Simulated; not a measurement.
# Tl2Al2F8, a composed functional: a self-consistent calculation at fixed positions

Program: an electronic-structure code (development build), plane waves with its own PAW datasets. The cell matches entry 1000409 of the Crystallography Open Database, at 1.011 times its volume per atom.

## Input

Lengths are in Å, energies in eV and positions fractional. Keys for the starting density, mixing and convergence are left out.

```yaml
crystal:
  lattice:
    - [-2.59821708, 2.55476125, 6.36665051]
    - [2.53398676, -2.55476125, 6.36665051]
    - [2.59821708, 2.55476125, -6.36665051]
  atoms:
    - { symbol: Tl, position: [0.511, 0.75, 0.261] }
    - { symbol: Tl, position: [0.489, 0.25, 0.739] }
    - { symbol: Al, position: [0.0, 0.0, 0.0] }
    - { symbol: Al, position: [0.0, 0.5, 0.5] }
    - { symbol: F, position: [0.2387, 0.2931, 0.4984] }
    - { symbol: F, position: [0.2053, 0.2069, 0.4456] }
    - { symbol: F, position: [0.7613, 0.7069, 0.5016] }
    - { symbol: F, position: [0.7947, 0.7931, 0.5544] }
    - { symbol: F, position: [0.0816, 0.1361, 0.9435] }
    - { symbol: F, position: [0.8074, 0.3639, 0.4455] }
    - { symbol: F, position: [0.9184, 0.8639, 0.0565] }
    - { symbol: F, position: [0.1926, 0.6361, 0.5545] }
kpoints:
  mp_grid: { grid: [4, 4, 5], shift: [0.5, 0.0, 0.0] }
magnetization:
  spin_polarized: false
scf:
  occupations: { method: fermi_dirac }
  lower_state_search: "off"
hamiltonian:
  pseudopotentials: { kind: paw }
  xc:
    exchange: { pbe: { weight: 1.0, kappa: 1.034, mu: 0.1123 } }
    correlation: pbe
basis:
  ecutwfc: 420
```

## Result

- Free energy: -29335.0446 eV per cell, -2444.5870 eV per atom (its zero depends on the PAW datasets)
- Energy extrapolated to zero smearing: -29334.9550 eV per cell
- Valence electrons: 88
- k-points at the start of the run: 40
- Spin: not polarised

Electrons near each atom are the smooth valence density's integral over a sphere (radii in Å: Tl 1.40, Al 1.40, F 0.96). The spheres may overlap, only waves up to 11 Å⁻¹ are summed, and the values aren't ionic charges.

| Atom | Electrons |
|---|---|
| Tl 1 | 17.24 |
| Tl 2 | 17.24 |
| Al 3 | 6.42 |
| Al 4 | 6.42 |
| F 5 | 12.96 |
| F 6 | 12.96 |
| F 7 | 12.96 |
| F 8 | 12.96 |
| F 9 | 6.72 |
| F 10 | 6.72 |
| F 11 | 6.72 |
| F 12 | 6.72 |

Long-wave Fourier components of the smooth valence density, as its integral over the cell times exp(-iG·r), in electrons:

| h k l | d, Å | Re | Im |
|---|---|---|---|
| 1 1 -1 | 6.367 | 47.0 | 0.00 |
| 0 1 -1 | 4.742 | 3.51 | 0.00 |
| 1 0 0 | 4.742 | 3.51 | 0.00 |
| 0 0 1 | 3.621 | -22.5 | 0.00 |
| 1 -1 0 | 3.621 | 22.5 | 0.00 |
| 1 2 -2 | 3.265 | -28.4 | 0.00 |
| 2 1 -1 | 3.265 | -28.4 | 0.00 |
| 2 2 -2 | 3.183 | 14.2 | 0.00 |
| 1 1 -2 | 3.152 | -29.3 | 0.00 |
| 2 0 -1 | 3.152 | 29.3 | 0.00 |
| 0 2 -1 | 3.143 | 12.4 | 0.00 |
| 1 1 0 | 3.143 | -12.4 | 0.00 |
| 1 -1 -1 | 2.566 | -9.35 | 0.00 |
| 1 -1 1 | 2.555 | 8.96 | 0.00 |

This state isn't known to be the ground state.
